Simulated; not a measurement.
# F6FeZn, a composed functional: a self-consistent calculation at fixed positions

Program: an electronic-structure code (development build), plane waves with its own PAW datasets. The cell is a known structure type with other elements put in, then strained and with its atoms displaced. It was generated, and needn't be a real material.

## Input

Lengths are in Å, energies in eV and positions fractional. Keys for the starting density, mixing and convergence are left out.

```yaml
crystal:
  lattice:
    - [5.320834, -0.037261, -0.010286]
    - [-2.692686, 4.638949, -0.011753]
    - [-2.680075, 1.541852, 4.658585]
  atoms:
    - { symbol: F, position: [0.314246, 0.20034, 0.305501] }
    - { symbol: F, position: [0.727425, 0.825398, 0.277474] }
    - { symbol: F, position: [0.159882, 0.653373, 0.235698] }
    - { symbol: F, position: [0.661221, 0.735341, 0.722476] }
    - { symbol: F, position: [0.258771, 0.17473, 0.712558] }
    - { symbol: F, position: [0.849017, 0.351356, 0.752294] }
    - { symbol: Fe, position: [0.000233, 0.014507, 0.978446] }
    - { symbol: Zn, position: [0.454862, 0.478476, 0.496949] }
kpoints:
  mp_grid: { grid: [4, 4, 4], shift: [0.0, 0.0, 0.0] }
magnetization:
  spin_polarized: false
scf:
  occupations: { method: fermi_dirac }
  lower_state_search: "off"
hamiltonian:
  pseudopotentials: { kind: paw }
  xc: { exchange: { rpbe: 0.26, rpw86: 0.74 }, correlation: pbe }
basis:
  ecutwfc: 420
```

## Result

- Free energy: -12722.2893 eV per cell, -1590.2862 eV per atom (its zero depends on the PAW datasets)
- Energy extrapolated to zero smearing: -12722.1085 eV per cell
- Valence electrons: 70
- k-points at the start of the run: 36
- Spin: not polarised

Electrons near each atom are the smooth valence density's integral over a sphere (radii in Å: F 0.96, Fe 1.40, Zn 1.40). The spheres may overlap, only waves up to 11 Å⁻¹ are summed, and the values aren't ionic charges.

| Atom | Electrons |
|---|---|
| F 1 | 6.65 |
| F 2 | 6.59 |
| F 3 | 6.66 |
| F 4 | 6.65 |
| F 5 | 6.75 |
| F 6 | 6.60 |
| Fe 7 | 15.15 |
| Zn 8 | 12.93 |

Long-wave Fourier components of the smooth valence density, as its integral over the cell times exp(-iG·r), in electrons:

| h k l | d, Å | Re | Im |
|---|---|---|---|
| 0 0 1 | 4.659 | -1.87 | 1.77 |
| 1 -1 -1 | 4.402 | -2.30 | -2.06 |
| 0 1 0 | 4.396 | 3.18 | -2.05 |
| 1 0 0 | 4.346 | 3.75 | -3.39 |
| 1 -1 0 | 3.865 | 29.5 | 1.84 |
| 1 0 -1 | 3.845 | 31.5 | 1.84 |
| 0 1 1 | 3.841 | 28.4 | 1.11 |
| 0 1 -1 | 2.797 | 8.80 | 2.04 |
| 1 -1 -2 | 2.791 | 12.5 | -2.38 |
| 1 0 1 | 2.769 | 12.4 | 4.57 |
| 1 -2 -1 | 2.682 | 4.75 | 2.95 |
| 2 -1 -1 | 2.660 | 9.21 | 3.27 |
| 1 1 0 | 2.650 | 2.48 | -0.95 |
| 1 -1 1 | 2.394 | -1.53 | 2.75 |

This state isn't known to be the ground state.
